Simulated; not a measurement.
# Pd2LaAl3, r2SCAN: a self-consistent calculation at fixed positions

Program: an electronic-structure code (development build), plane waves with its own PAW datasets. The cell is strained, with displaced atoms. It was generated, and needn't be a real material.

## Input

Lengths are in Å, energies in eV and positions fractional. Keys for the starting density, mixing and convergence are left out.

```yaml
crystal:
  lattice:
    - [5.546672, 0.067124, 0.043039]
    - [-2.715204, 4.72073, -0.029172]
    - [0.033026, -0.006781, 4.062041]
  atoms:
    - { symbol: Pd, position: [0.356311, 0.677543, 0.990491] }
    - { symbol: Pd, position: [0.674604, 0.330461, 0.993792] }
    - { symbol: La, position: [0.008236, 0.008497, 0.990954] }
    - { symbol: Al, position: [0.493126, 0.000119, 0.504384] }
    - { symbol: Al, position: [0.504749, 0.512045, 0.519448] }
    - { symbol: Al, position: [0.998425, 0.496193, 0.510333] }
kpoints:
  mp_grid: { grid: [4, 4, 5], shift: [0.0, 0.5, 0.0] }
magnetization:
  spin_polarized: false
scf:
  occupations: { method: cold, width: 0.0296 }
  lower_state_search: "off"
hamiltonian:
  pseudopotentials: { kind: paw }
  xc: r2scan
basis:
  ecutwfc: 500
```

## Result

- Free energy: -21862.3413 eV per cell, -3643.7235 eV per atom (its zero depends on the PAW datasets)
- Energy extrapolated to zero smearing: -21862.3412 eV per cell
- Valence electrons: 56
- k-points at the start of the run: 40
- Spin: not polarised

Electrons near each atom are the smooth valence density's integral over a sphere (radii in Å: Pd 1.40, La 1.40, Al 1.40). The spheres may overlap, only waves up to 11 Å⁻¹ are summed, and the values aren't ionic charges.

| Atom | Electrons |
|---|---|
| Pd 1 | 17.60 |
| Pd 2 | 17.57 |
| La 3 | 8.22 |
| Al 4 | 2.38 |
| Al 5 | 2.39 |
| Al 6 | 2.29 |

Long-wave Fourier components of the smooth valence density, as the integral over the cell of the density times exp(-iG·r), in electrons:

| h k l | d, Å | Re | Im |
|---|---|---|---|
| 1 0 0 | 4.841 | -10.8 | 1.20 |
| 0 1 0 | 4.753 | -8.44 | 0.05 |
| 1 -1 0 | 4.740 | -9.42 | 1.11 |
| 0 0 1 | 4.062 | 30.5 | 2.04 |
| 1 0 1 | 3.130 | -7.95 | 0.58 |
| 1 -1 1 | 3.108 | -7.36 | 0.53 |
| 0 1 -1 | 3.093 | -6.08 | 0.43 |
| 1 0 -1 | 3.093 | -8.27 | 1.56 |
| 0 1 1 | 3.082 | -6.54 | -0.40 |
| 1 -1 -1 | 3.061 | -6.84 | 1.18 |
| 1 1 0 | 2.781 | 24.6 | -3.10 |
| 2 -1 0 | 2.772 | 24.5 | -3.85 |
| 1 -2 0 | 2.723 | 24.3 | -0.90 |
| 2 0 0 | 2.421 | -5.04 | 1.28 |

This state isn't known to be the ground state.
